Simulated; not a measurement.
# Zn3Ti, PBE: a self-consistent calculation at fixed positions

Program: an electronic-structure code (development build), plane waves with its own PAW datasets. The cell is a known structure type with other elements put in, then strained and with its atoms displaced. It was generated, and needn't be a real material.

## Input

Lengths are in Å, energies in eV and positions fractional. Keys for the starting density, mixing and convergence are left out.

```yaml
crystal:
  lattice:
    - [3.922434, -0.003379, 0.001497]
    - [-0.003379, 3.923482, -0.006494]
    - [0.001497, -0.006494, 3.927924]
  atoms:
    - { symbol: Zn, position: [0.964016, 0.510876, 0.530799] }
    - { symbol: Zn, position: [0.493095, 0.001313, 0.515123] }
    - { symbol: Zn, position: [0.511442, 0.482998, 0.051549] }
    - { symbol: Ti, position: [0.002443, 0.981601, 0.017179] }
kpoints:
  mp_grid: { grid: [5, 5, 5], shift: [0.0, 0.0, 0.0] }
magnetization:
  spin_polarized: false
scf:
  occupations: { method: fermi_dirac }
  lower_state_search: "off"
hamiltonian:
  pseudopotentials: { kind: paw }
  xc: pbe
basis:
  ecutwfc: 420
```

## Result

- Free energy: -12457.4572 eV per cell, -3114.3643 eV per atom (its zero depends on the PAW datasets)
- Energy extrapolated to zero smearing: -12457.3983 eV per cell
- Valence electrons: 48
- k-points at the start of the run: 63
- Spin: not polarised

Electrons near each atom are the smooth valence density's integral over a sphere (radii in Å: Zn 1.40, Ti 1.40). The spheres may overlap, only waves up to 11 Å⁻¹ are summed, and the values aren't ionic charges.

| Atom | Electrons |
|---|---|
| Zn 1 | 11.43 |
| Zn 2 | 11.42 |
| Zn 3 | 11.44 |
| Ti 4 | 10.79 |

Long-wave Fourier components of the smooth valence density, as its integral over the cell times exp(-iG·r), in electrons:

| h k l | d, Å | Re | Im |
|---|---|---|---|
| 0 0 1 | 3.928 | -1.15 | -1.24 |
| 0 1 0 | 3.924 | -0.81 | 0.57 |
| 1 0 0 | 3.922 | -1.04 | 2.29 |
| 0 1 -1 | 2.780 | -0.75 | -1.56 |
| 1 0 1 | 2.777 | -0.72 | 1.61 |
| 1 -1 0 | 2.776 | -1.12 | -5.09 |
| 1 0 -1 | 2.775 | -0.45 | -3.56 |
| 1 1 0 | 2.772 | -1.23 | -0.58 |
| 0 1 1 | 2.771 | -1.34 | 0.53 |
| 1 -1 1 | 2.270 | 25.5 | -4.28 |
| 1 1 -1 | 2.267 | 25.5 | 6.92 |
| 1 -1 -1 | 2.264 | 25.5 | 5.19 |
| 1 1 1 | 2.263 | 26.2 | -2.71 |
| 0 0 2 | 1.964 | 21.5 | -8.33 |

This state isn't known to be the ground state.
